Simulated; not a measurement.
# SrFeO2, HSE06: a self-consistent calculation at fixed positions

Program: an electronic-structure code (development build), plane waves with its own PAW datasets. The cell is a known structure type with other elements put in, then strained and with its atoms displaced. It was generated, and needn't be a real material.

## Input

Lengths are in Å, energies in eV and positions fractional. Keys for the starting density, mixing and convergence are left out.

```yaml
crystal:
  lattice:
    - [4.081833, -0.001241, -0.012381]
    - [-0.001241, 4.0498, 0.002712]
    - [-0.010674, 0.002338, 3.500845]
  atoms:
    - { symbol: Sr, position: [0.492796, 0.478596, 0.485158] }
    - { symbol: Fe, position: [0.984753, 0.014561, 0.037559], spin: 4.0 }
    - { symbol: O, position: [0.495851, 0.997009, 0.984733] }
    - { symbol: O, position: [0.014616, 0.521614, 0.965572] }
kpoints:
  mp_grid: { grid: [5, 5, 5], shift: [0, 0, 0] }
magnetization:
  spin_polarized: true
scf:
  occupations: { method: fermi_dirac }
hamiltonian:
  pseudopotentials: { kind: paw }
  xc: hse06
basis:
  ecutwfc: 420
```

## Result

- Free energy: -9163.6305 eV per cell, -2290.9076 eV per atom (its zero depends on the PAW datasets)
- Energy extrapolated to zero smearing: -9163.6304 eV per cell
- Valence electrons: 38
- k-points at the start of the run: 63
- Spin: collinear
- Total spin moment of the cell: about 4.0 μB

Electrons near each atom are the smooth valence density's integral over a sphere (radii in Å: Sr 1.40, Fe 1.40, O 0.95). The spheres may overlap, only waves up to 11 Å⁻¹ are summed, and the values aren't ionic charges. The spin moments are the program's own, from other spheres that don't overlap.

| Atom | Electrons | Spin moment, μB |
|---|---|---|
| Sr 1 | 8.07 | -0.01 |
| Fe 2 | 15.45 | 3.44 |
| O 3 | 5.70 | 0.14 |
| O 4 | 5.70 | 0.14 |

Long-wave Fourier components of the smooth valence density, as its integral over the cell times exp(-iG·r), in electrons:

| h k l | d, Å | Re | Im |
|---|---|---|---|
| 1 0 0 | 4.082 | 6.55 | 0.34 |
| 0 1 0 | 4.050 | 6.68 | -1.20 |
| 0 0 1 | 3.501 | 16.2 | -1.78 |
| 1 -1 0 | 2.876 | 6.36 | 1.45 |
| 1 1 0 | 2.874 | 6.62 | 1.66 |
| 1 0 -1 | 2.665 | 13.7 | 2.24 |
| 0 1 1 | 2.650 | 13.7 | -2.34 |
| 1 0 1 | 2.649 | 14.2 | -0.90 |
| 0 1 -1 | 2.647 | 14.5 | 2.77 |
| 1 -1 -1 | 2.228 | -1.38 | 5.25 |
| 1 1 -1 | 2.225 | -0.58 | 3.62 |
| 1 1 1 | 2.218 | -0.74 | -3.35 |
| 1 -1 1 | 2.216 | -0.51 | -1.70 |
| 2 0 0 | 2.041 | 17.1 | 1.47 |

This state isn't known to be the ground state. A hybrid can settle in a wrong state on a partly filled d or f shell, so these values are doubtful.
